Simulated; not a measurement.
# PdF5Hg, PBE +U: a self-consistent calculation at fixed positions

Program: an electronic-structure code (development build), plane waves with its own PAW datasets. The cell is a known structure type with other elements put in, at an estimated volume. It was generated, and needn't be a real material.

## Input

Lengths are in Å, energies in eV and positions fractional. Keys for the starting density, mixing and convergence are left out.

```yaml
crystal:
  lattice:
    - [5.778004, 0.0, 0.0]
    - [0.033555, 5.196551, 0.0]
    - [-0.589907, -1.166101, 3.641666]
  atoms:
    - { symbol: Pd, position: [0.0, 0.0, 0.0] }
    - { symbol: F, position: [0.1389, 0.2717, 0.8031] }
    - { symbol: F, position: [0.8611, 0.7283, 0.1969] }
    - { symbol: F, position: [0.5, 0.5, 0.5] }
    - { symbol: F, position: [0.686, 0.1416, 0.8871] }
    - { symbol: F, position: [0.314, 0.8584, 0.1129] }
    - { symbol: Hg, position: [0.5, 0.5, 0.0] }
kpoints:
  mp_grid: { grid: [3, 4, 5], shift: [0.5, 0.5, 0.0] }
magnetization:
  spin_polarized: true
scf:
  occupations: { method: fermi_dirac, width: 0.0593 }
hamiltonian:
  pseudopotentials: { kind: paw }
  xc: pbe
  hubbard:
    projectors: all-electron-ortho-atomic
    sites:
      - { species: Pd, l: d, u_eff: 2.81 }
      - { species: F, l: p, u_eff: 0.0 }
    v: [{ species: [Pd, F], l: [d, p], v: 0.45, r_cut: 2.388 }]
basis:
  ecutwfc: 420
```

## Result

- Free energy: -24820.8602 eV per cell, -3545.8372 eV per atom (its zero depends on the PAW datasets)
- Energy extrapolated to zero smearing: -24820.8474 eV per cell
- Valence electrons: 73
- k-points at the start of the run: 30
- Spin: collinear
- Total spin moment of the cell: about 0.2 μB

Electrons near each atom are the smooth valence density's integral over a sphere (radii in Å: Pd 1.40, F 0.96, Hg 1.40). The spheres may overlap, only waves up to 11 Å⁻¹ are summed, and the values aren't ionic charges. The spin moments are the program's own, from other spheres that don't overlap.

| Atom | Electrons | Spin moment, μB |
|---|---|---|
| Pd 1 | 17.26 | 0.11 |
| F 2 | 6.64 | 0.03 |
| F 3 | 6.64 | 0.03 |
| F 4 | 6.80 | 0.00 |
| F 5 | 6.68 | 0.00 |
| F 6 | 6.68 | 0.00 |
| Hg 7 | 18.85 | 0.00 |

Long-wave Fourier components of the smooth valence density, as its integral over the cell times exp(-iG·r), in electrons:

| h k l | d, Å | Re | Im |
|---|---|---|---|
| 1 0 0 | 5.705 | -4.68 | 0.00 |
| 0 1 0 | 4.949 | -1.41 | 0.00 |
| 1 -1 0 | 3.819 | 30.3 | 0.00 |
| 1 1 0 | 3.663 | 28.5 | 0.00 |
| 0 0 1 | 3.642 | 34.1 | 0.00 |
| 0 1 -1 | 3.484 | -7.08 | 0.00 |
| 1 0 -1 | 3.316 | 2.21 | 0.00 |
| 1 1 -1 | 3.148 | 20.8 | 0.00 |
| 1 0 1 | 2.871 | 4.81 | 0.00 |
| 2 0 0 | 2.853 | 19.1 | 0.00 |
| 1 -1 1 | 2.825 | 2.94 | 0.00 |
| 0 1 1 | 2.581 | 22.6 | 0.00 |
| 2 -1 0 | 2.518 | 5.45 | 0.00 |
| 1 -1 -1 | 2.480 | 18.7 | 0.00 |

This state isn't known to be the ground state.
